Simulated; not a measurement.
# P3Ag3Ca3, a composed functional: a self-consistent calculation at fixed positions

Program: an electronic-structure code (development build), plane waves with its own PAW datasets. The cell is a known structure type with other elements put in, at an estimated volume, with no exact symmetry. It was generated, and needn't be a real material.

## Input

Lengths are in Å, energies in eV and positions fractional. Keys for the starting density, mixing and convergence are left out.

```yaml
crystal:
  lattice:
    - [6.99919954, 0.06126069, -0.07553437]
    - [-3.44654635, 6.04998306, 0.0454527]
    - [-0.04475239, 0.00525736, 4.20316895]
  atoms:
    - { symbol: P, position: [0.334568, 0.667154, 0.023548] }
    - { symbol: P, position: [0.662658, 0.334809, 0.000375] }
    - { symbol: Ag, position: [0.262341, 0.971489, 0.995166] }
    - { symbol: Ag, position: [0.786813, 0.812665, 0.967309] }
    - { symbol: Ag, position: [0.036481, 0.256291, 0.071444] }
    - { symbol: Ca, position: [0.607924, 0.991067, 0.593738] }
    - { symbol: Ca, position: [0.41154, 0.43045, 0.468196] }
    - { symbol: Ca, position: [0.957834, 0.577292, 0.47293] }
    - { symbol: P, position: [0.011722, 0.01418, 0.54726] }
kpoints:
  mp_grid: { grid: [3, 3, 4], shift: [0.0, 0.0, 0.0] }
magnetization:
  spin_polarized: false
scf:
  occupations: { method: tetrahedron }
  lower_state_search: "off"
hamiltonian:
  pseudopotentials: { kind: paw }
  xc: { exchange: { pbe: 0.14, rpbe: 0.86 }, correlation: pbe }
basis:
  ecutwfc: 420
```

## Result

- Free energy: -30534.4845 eV per cell, -3392.7205 eV per atom (its zero depends on the PAW datasets)
- Valence electrons: 102
- k-points at the start of the run: 19
- Spin: not polarised

Electrons near each atom are the smooth valence density's integral over a sphere (radii in Å: P 1.39, Ag 1.40, Ca 1.40). The spheres may overlap, only waves up to 11 Å⁻¹ are summed, and the values aren't ionic charges.

| Atom | Electrons |
|---|---|
| P 1 | 4.63 |
| P 2 | 4.49 |
| Ag 3 | 18.17 |
| Ag 4 | 18.25 |
| Ag 5 | 18.18 |
| Ca 6 | 8.61 |
| Ca 7 | 8.55 |
| Ca 8 | 8.51 |
| P 9 | 4.70 |

Long-wave Fourier components of the smooth valence density, as the integral over the cell of the density times exp(-iG·r), in electrons:

| h k l | d, Å | Re | Im |
|---|---|---|---|
| 1 0 0 | 6.111 | 13.5 | -1.57 |
| 0 1 0 | 6.080 | 15.9 | 2.22 |
| 1 -1 0 | 6.019 | 11.7 | 3.88 |
| 0 0 1 | 4.202 | 27.2 | -1.26 |
| 1 1 0 | 3.534 | -14.1 | -9.17 |
| 2 -1 0 | 3.499 | -6.44 | 15.6 |
| 1 0 -1 | 3.491 | 19.3 | 2.20 |
| 1 -2 0 | 3.481 | -13.3 | -9.51 |
| 1 -1 -1 | 3.478 | 6.62 | 1.58 |
| 0 1 1 | 3.462 | 10.8 | 10.4 |
| 0 1 -1 | 3.453 | 28.0 | -6.10 |
| 1 0 1 | 3.435 | 6.19 | -11.9 |
| 1 -1 1 | 3.414 | 13.1 | 0.32 |
| 2 0 0 | 3.056 | -3.98 | 4.19 |

This state isn't known to be the ground state.
